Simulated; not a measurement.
# CH2, a composed functional: a self-consistent calculation at fixed positions

Program: an electronic-structure code (development build), plane waves with its own PAW datasets. The system is an isolated atom, molecule or cluster in a periodic box.

## Input

Lengths are in Å, energies in eV and positions fractional. Keys for the starting density, mixing and convergence are left out.

```yaml
crystal:
  lattice:
    - [9.161562, 0.0, 0.0]
    - [0.0, 8.895309, 0.0]
    - [0.0, 0.0, 8.846279]
  atoms:
    - { symbol: C, position: [0.482811171, 0.529518866, 0.447107815], spin: 2.0 }
    - { symbol: H, position: [0.581219821, 0.464034417, 0.477190763] }
    - { symbol: H, position: [0.418780179, 0.535965583, 0.552892185] }
kpoints:
  mp_grid: { grid: [1, 1, 1], shift: [0.0, 0.0, 0.0] }
magnetization:
  spin_polarized: true
scf:
  occupations: { method: fermi_dirac, width: 0.0101 }
hamiltonian:
  pseudopotentials: { kind: paw }
  xc: { exchange: r2scan, correlation: pbesol }
basis:
  ecutwfc: 500
```

## Result

- Free energy: -280.6863 eV per cell, -93.5621 eV per atom (its zero depends on the PAW datasets)
- Energy extrapolated to zero smearing: -280.6863 eV per cell
- Valence electrons: 6
- k-points at the start of the run: 1
- Spin: collinear
- Total spin moment of the cell: about 2.0 μB

Electrons near each atom are the smooth valence density's integral over a sphere (radii in Å: C 1.06, H 0.66). The spheres may overlap, only waves up to 11 Å⁻¹ are summed, and the values aren't ionic charges. The spin moments are the program's own, from other spheres that don't overlap.

| Atom | Electrons | Spin moment, μB |
|---|---|---|
| C 1 | 3.74 | 0.38 |
| H 2 | 0.85 | 0.01 |
| H 3 | 0.85 | 0.01 |

Long-wave Fourier components of the smooth valence density, as its integral over the cell times exp(-iG·r), in electrons:

| h k l | d, Å | Re | Im |
|---|---|---|---|
| 1 0 0 | 9.162 | -5.40 | -0.42 |
| 0 1 0 | 8.895 | -5.50 | 0.72 |
| 0 0 1 | 8.846 | -5.37 | -1.12 |
| 1 1 0 | 6.382 | 5.19 | -0.28 |
| 1 -1 0 | 6.382 | 4.73 | 1.05 |
| 1 0 1 | 6.364 | 4.90 | 1.40 |
| 1 0 -1 | 6.364 | 4.78 | -0.69 |
| 0 1 1 | 6.272 | 5.04 | 0.39 |
| 0 1 -1 | 6.272 | 4.83 | -1.65 |
| 1 1 1 | 5.176 | -4.83 | -0.70 |
| 1 1 -1 | 5.176 | -4.49 | 1.21 |
| 1 -1 1 | 5.176 | -4.19 | -1.86 |
| 1 -1 -1 | 5.176 | -4.29 | 0.04 |
| 2 0 0 | 4.581 | 3.94 | 0.67 |

This state isn't known to be the ground state.
